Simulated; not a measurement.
# Cd2Pd6O8Rh8Sn4V4, r2SCAN: a self-consistent calculation at fixed positions

Program: an electronic-structure code (development build), plane waves with its own PAW datasets. The cell is a stack of two films. It was generated, and needn't be a real material.

## Input

Lengths are in Å, energies in eV and positions fractional. Keys for the starting density, mixing and convergence are left out.

```yaml
crystal:
  lattice:
    - [5.609714, -0.088113, 0.015612]
    - [0.088113, -5.688608, 0.062527]
    - [0.03747, -0.150075, 13.616034]
  atoms:
    - { symbol: Cd, position: [0.297541, 0.188544, 0.254384] }
    - { symbol: Cd, position: [0.787485, 0.652743, 0.055028] }
    - { symbol: Pd, position: [0.778767, 0.917248, 0.275178] }
    - { symbol: Pd, position: [0.287054, 0.63161, 0.147571] }
    - { symbol: Pd, position: [0.77334, 0.383261, 0.262543] }
    - { symbol: Pd, position: [0.271511, 0.66541, 0.375442] }
    - { symbol: Pd, position: [0.984369, 0.150066, 0.050565] }
    - { symbol: Pd, position: [0.535427, 0.154542, 0.052503] }
    - { symbol: O, position: [0.540481, 0.897417, 0.356952] }
    - { symbol: O, position: [0.036357, 0.935237, 0.157388] }
    - { symbol: O, position: [0.536214, 0.419796, 0.149] }
    - { symbol: O, position: [0.004715, 0.418121, 0.368062] }
    - { symbol: O, position: [0.029298, 0.384366, 0.15256] }
    - { symbol: O, position: [0.514883, 0.407001, 0.361079] }
    - { symbol: O, position: [0.025191, 0.905727, 0.364469] }
    - { symbol: O, position: [0.519699, 0.90837, 0.163226] }
    - { symbol: Rh, position: [0.284367, 0.373108, 0.649991] }
    - { symbol: Rh, position: [0.264491, 0.41611, 0.909887] }
    - { symbol: Rh, position: [0.773367, 0.862124, 0.642688] }
    - { symbol: Rh, position: [0.756422, 0.874525, 0.920712] }
    - { symbol: Sn, position: [0.035813, 0.651912, 0.783901] }
    - { symbol: Sn, position: [0.518629, 0.623849, 0.519065] }
    - { symbol: Sn, position: [0.56845, 0.121502, 0.783386] }
    - { symbol: Sn, position: [0.060543, 0.141322, 0.537649] }
    - { symbol: V, position: [0.035222, 0.624276, 0.520305] }
    - { symbol: V, position: [0.533978, 0.606976, 0.785869] }
    - { symbol: V, position: [0.517572, 0.126995, 0.526654] }
    - { symbol: V, position: [0.044463, 0.125464, 0.778802] }
    - { symbol: Rh, position: [0.811576, 0.375542, 0.660932] }
    - { symbol: Rh, position: [0.318688, 0.868497, 0.933649] }
    - { symbol: Rh, position: [0.282315, 0.872886, 0.647712] }
    - { symbol: Rh, position: [0.824857, 0.379631, 0.91876] }
kpoints:
  mp_grid: { grid: [3, 3, 2], shift: [0.5, 0.0, 0.0] }
magnetization:
  spin_polarized: false
scf:
  occupations: { method: fermi_dirac }
  lower_state_search: "off"
hamiltonian:
  pseudopotentials: { kind: paw }
  xc: r2scan
basis:
  ecutwfc: 500
```

## Result

- Free energy: -150127.8643 eV per cell, -4691.4958 eV per atom (its zero depends on the PAW datasets)
- Energy extrapolated to zero smearing: -150127.4738 eV per cell
- Valence electrons: 440
- k-points at the start of the run: 10
- Spin: not polarised

Electrons near each atom are the smooth valence density's integral over a sphere (radii in Å: Cd 1.40, Pd 1.40, O 0.95, Rh 1.40, Sn 1.40, V 1.40). The spheres may overlap, only waves up to 11 Å⁻¹ are summed, and the values aren't ionic charges.

| Atom | Electrons |
|---|---|
| Cd 1 | 18.66 |
| Cd 2 | 19.16 |
| Pd 3 | 18.18 |
| Pd 4 | 17.73 |
| Pd 5 | 17.70 |
| Pd 6 | 17.98 |
| Pd 7 | 17.88 |
| Pd 8 | 17.57 |
| O 9 | 5.78 |
| O 10 | 5.68 |
| O 11 | 5.83 |
| O 12 | 5.61 |
| O 13 | 5.73 |
| O 14 | 5.68 |
| O 15 | 5.74 |
| O 16 | 5.66 |
| Rh 17 | 16.74 |
| Rh 18 | 16.42 |
| Rh 19 | 16.61 |
| Rh 20 | 16.78 |
| Sn 21 | 12.75 |
| Sn 22 | 12.64 |
| Sn 23 | 12.64 |
| Sn 24 | 12.74 |
| V 25 | 12.28 |
| V 26 | 12.30 |
| V 27 | 12.14 |
| V 28 | 12.32 |
| Rh 29 | 16.68 |
| Rh 30 | 16.25 |
| Rh 31 | 16.73 |
| Rh 32 | 16.66 |

Long-wave Fourier components of the smooth valence density, as its integral over the cell times exp(-iG·r), in electrons:

| h k l | d, Å | Re | Im |
|---|---|---|---|
| 0 0 1 | 13.613 | 21.5 | 8.91 |
| 0 0 2 | 6.807 | -10.7 | -23.5 |
| 0 1 0 | 5.686 | -5.87 | -1.60 |
| 1 0 0 | 5.608 | -0.22 | 2.56 |
| 0 1 1 | 5.288 | 1.57 | -10.9 |
| 0 1 -1 | 5.206 | 7.51 | -10.6 |
| 1 0 1 | 5.194 | 0.45 | 29.8 |
| 1 0 -1 | 5.176 | 4.07 | 16.9 |
| 0 0 3 | 4.538 | 25.1 | 30.4 |
| 0 1 2 | 4.411 | -11.8 | 5.41 |
| 1 0 2 | 4.339 | 4.56 | -0.33 |
| 1 0 -2 | 4.317 | -1.45 | 4.44 |
| 0 1 -2 | 4.317 | 13.5 | 18.3 |
| 1 1 0 | 4.056 | -5.15 | 2.34 |

This state isn't known to be the ground state.
